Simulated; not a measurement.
# Pt, r2SCAN: a self-consistent calculation at fixed positions

Program: an electronic-structure code (development build), plane waves with its own PAW datasets. The cell is a known structure type with other elements put in, then strained and with its atoms displaced. It was generated, and needn't be a real material.

## Input

Lengths are in Å, energies in eV and positions fractional. Keys for the starting density, mixing and convergence are left out.

```yaml
crystal:
  lattice:
    - [-1.643071, 1.647075, 1.654103]
    - [1.633795, -1.639238, 1.636989]
    - [1.644868, 1.641034, -1.646265]
  atoms:
    - { symbol: Pt, position: [0.114021, 0.981883, 0.094577] }
kpoints:
  mp_grid: { grid: [8, 8, 8], shift: [0.5, 0.0, 0.0] }
magnetization:
  spin_polarized: false
scf:
  occupations: { method: fermi_dirac, width: 0.0703 }
  lower_state_search: "off"
hamiltonian:
  pseudopotentials: { kind: paw }
  xc: r2scan
basis:
  ecutwfc: 500
```

## Result

- Free energy: -12536.4969 eV per cell, -12536.4969 eV per atom (its zero depends on the PAW datasets)
- Energy extrapolated to zero smearing: -12536.4855 eV per cell
- Valence electrons: 18
- k-points at the start of the run: 256
- Spin: not polarised

Electrons near each atom are the smooth valence density's integral over a sphere (radii in Å: Pt 1.40). The spheres may overlap, only waves up to 11 Å⁻¹ are summed, and the values aren't ionic charges.

| Atom | Electrons |
|---|---|
| Pt 1 | 16.79 |

Long-wave Fourier components of the smooth valence density, as its integral over the cell times exp(-iG·r), in electrons:

| h k l | d, Å | Re | Im |
|---|---|---|---|
| 1 0 0 | 2.332 | 6.11 | -5.32 |
| 1 0 -1 | 2.329 | 8.04 | -0.99 |
| 0 0 1 | 2.323 | 6.69 | -4.52 |
| 0 1 -1 | 2.321 | 6.12 | 5.24 |
| 1 -1 0 | 2.320 | 5.44 | -5.95 |
| 0 1 0 | 2.316 | 7.99 | 0.91 |
| 1 1 -1 | 1.645 | 4.32 | -0.04 |
| 1 -1 1 | 1.644 | 0.63 | -4.27 |
| 1 -1 -1 | 1.639 | 4.17 | -1.00 |
| 2 0 -1 | 1.347 | 1.58 | -1.76 |
| 2 -1 0 | 1.345 | 0.06 | -2.35 |
| 1 0 1 | 1.343 | 0.60 | -2.26 |
| 1 1 -2 | 1.343 | 1.94 | 1.29 |
| 2 -1 -1 | 1.343 | 1.36 | -1.91 |

This state isn't known to be the ground state.
